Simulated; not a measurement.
# LaSb, PBE: a self-consistent calculation at fixed positions

Program: an electronic-structure code (development build), plane waves with its own PAW datasets. The cell matches entry 1537613 of the Crystallography Open Database, at 0.967 times its volume per atom.

## Input

Lengths are in Å, energies in eV and positions fractional. Keys for the starting density, mixing and convergence are left out.

```yaml
crystal:
  lattice:
    - [0.0, 3.208796, 3.208796]
    - [3.208796, 0.0, 3.208796]
    - [3.208796, 3.208796, 0.0]
  atoms:
    - { symbol: La, position: [0.0, 0.0, 0.0] }
    - { symbol: Sb, position: [0.5, 0.5, 0.5] }
kpoints:
  mp_grid: { grid: [5, 5, 5], shift: [0.0, 0.0, 0.0] }
magnetization:
  spin_polarized: false
scf:
  occupations: { method: fermi_dirac }
  lower_state_search: "off"
hamiltonian:
  pseudopotentials: { kind: paw }
  xc: pbe
basis:
  ecutwfc: 420
```

## Result

- Free energy: -12737.0848 eV per cell, -6368.5424 eV per atom (its zero depends on the PAW datasets)
- Energy extrapolated to zero smearing: -12737.0758 eV per cell
- Valence electrons: 26
- k-points at the start of the run: 10
- Spin: not polarised

Electrons near each atom are the smooth valence density's integral over a sphere (radii in Å: La 1.40, Sb 1.40). The spheres may overlap, only waves up to 11 Å⁻¹ are summed, and the values aren't ionic charges.

| Atom | Electrons |
|---|---|
| La 1 | 8.20 |
| Sb 2 | 13.29 |

Long-wave Fourier components of the smooth valence density, as its integral over the cell times exp(-iG·r), in electrons:

| h k l | d, Å | Re | Im |
|---|---|---|---|
| 0 1 0 | 3.705 | -5.06 | 0.00 |
| 1 0 0 | 3.705 | -5.06 | 0.00 |
| 0 0 1 | 3.705 | -5.06 | 0.00 |
| 1 1 1 | 3.705 | -5.06 | 0.00 |
| 0 1 1 | 3.209 | 13.8 | 0.00 |
| 1 0 1 | 3.209 | 13.8 | 0.00 |
| 1 1 0 | 3.209 | 13.8 | 0.00 |
| 1 -1 0 | 2.269 | 8.90 | 0.00 |
| 0 1 -1 | 2.269 | 8.90 | 0.00 |
| 1 0 -1 | 2.269 | 8.90 | 0.00 |
| 1 2 1 | 2.269 | 8.90 | 0.00 |
| 2 1 1 | 2.269 | 8.90 | 0.00 |
| 1 1 2 | 2.269 | 8.90 | 0.00 |
| 0 1 2 | 1.935 | -4.27 | 0.00 |

This state isn't known to be the ground state.
